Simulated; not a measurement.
# Te4CdAl2, PBE: a self-consistent calculation at fixed positions

Program: an electronic-structure code (development build), plane waves with its own PAW datasets. The cell is strained, with displaced atoms. It was generated, and needn't be a real material.

## Input

Lengths are in Å, energies in eV and positions fractional. Keys for the starting density, mixing and convergence are left out.

```yaml
crystal:
  lattice:
    - [-0.034134, 5.929142, -0.117386]
    - [5.916177, -0.034134, 0.017599]
    - [2.923146, 3.066725, -6.186963]
  atoms:
    - { symbol: Te, position: [0.366629, 0.350434, 0.76088] }
    - { symbol: Te, position: [0.642192, 0.127612, 0.229548] }
    - { symbol: Te, position: [0.881377, 0.878925, 0.73222] }
    - { symbol: Te, position: [0.107771, 0.628599, 0.275677] }
    - { symbol: Cd, position: [0.006316, 0.99731, 0.999517] }
    - { symbol: Al, position: [0.75331, 0.265261, 0.496658] }
    - { symbol: Al, position: [0.491936, 0.500303, 0.994667] }
kpoints:
  mp_grid: { grid: [4, 4, 3], shift: [0.0, 0.0, 0.0] }
magnetization:
  spin_polarized: false
scf:
  occupations: { method: fermi_dirac }
  lower_state_search: "off"
hamiltonian:
  pseudopotentials: { kind: paw }
  xc: pbe
basis:
  ecutwfc: 420
```

## Result

- Free energy: -37250.6841 eV per cell, -5321.5263 eV per atom (its zero depends on the PAW datasets)
- Energy extrapolated to zero smearing: -37250.6840 eV per cell
- Valence electrons: 90
- k-points at the start of the run: 26
- Spin: not polarised

Electrons near each atom are the smooth valence density's integral over a sphere (radii in Å: Te 1.40, Cd 1.40, Al 1.40). The spheres may overlap, only waves up to 11 Å⁻¹ are summed, and the values aren't ionic charges.

| Atom | Electrons |
|---|---|
| Te 1 | 14.38 |
| Te 2 | 14.28 |
| Te 3 | 14.23 |
| Te 4 | 14.28 |
| Cd 5 | 19.16 |
| Al 6 | 2.21 |
| Al 7 | 2.03 |

Long-wave Fourier components of the smooth valence density, as the integral over the cell of the density times exp(-iG·r), in electrons:

| h k l | d, Å | Re | Im |
|---|---|---|---|
| 0 0 1 | 6.133 | 16.8 | 0.26 |
| 1 0 1 | 5.419 | 14.2 | -2.57 |
| 0 1 0 | 5.340 | 17.3 | -2.85 |
| 0 1 1 | 5.317 | 18.3 | -0.94 |
| 1 0 0 | 5.256 | 18.4 | 2.03 |
| 1 -1 0 | 4.210 | 15.9 | -2.79 |
| 1 1 1 | 4.163 | 15.9 | -3.13 |
| 1 -1 1 | 3.524 | 17.1 | 41.9 |
| 1 1 2 | 3.483 | 17.7 | -42.2 |
| 1 0 2 | 3.429 | 18.7 | 0.77 |
| 1 -1 -1 | 3.421 | 15.1 | -42.0 |
| 1 1 0 | 3.407 | 14.9 | 41.0 |
| 0 1 -1 | 3.372 | 13.4 | -3.99 |
| 0 1 2 | 3.355 | 10.7 | -5.44 |

This state isn't known to be the ground state.
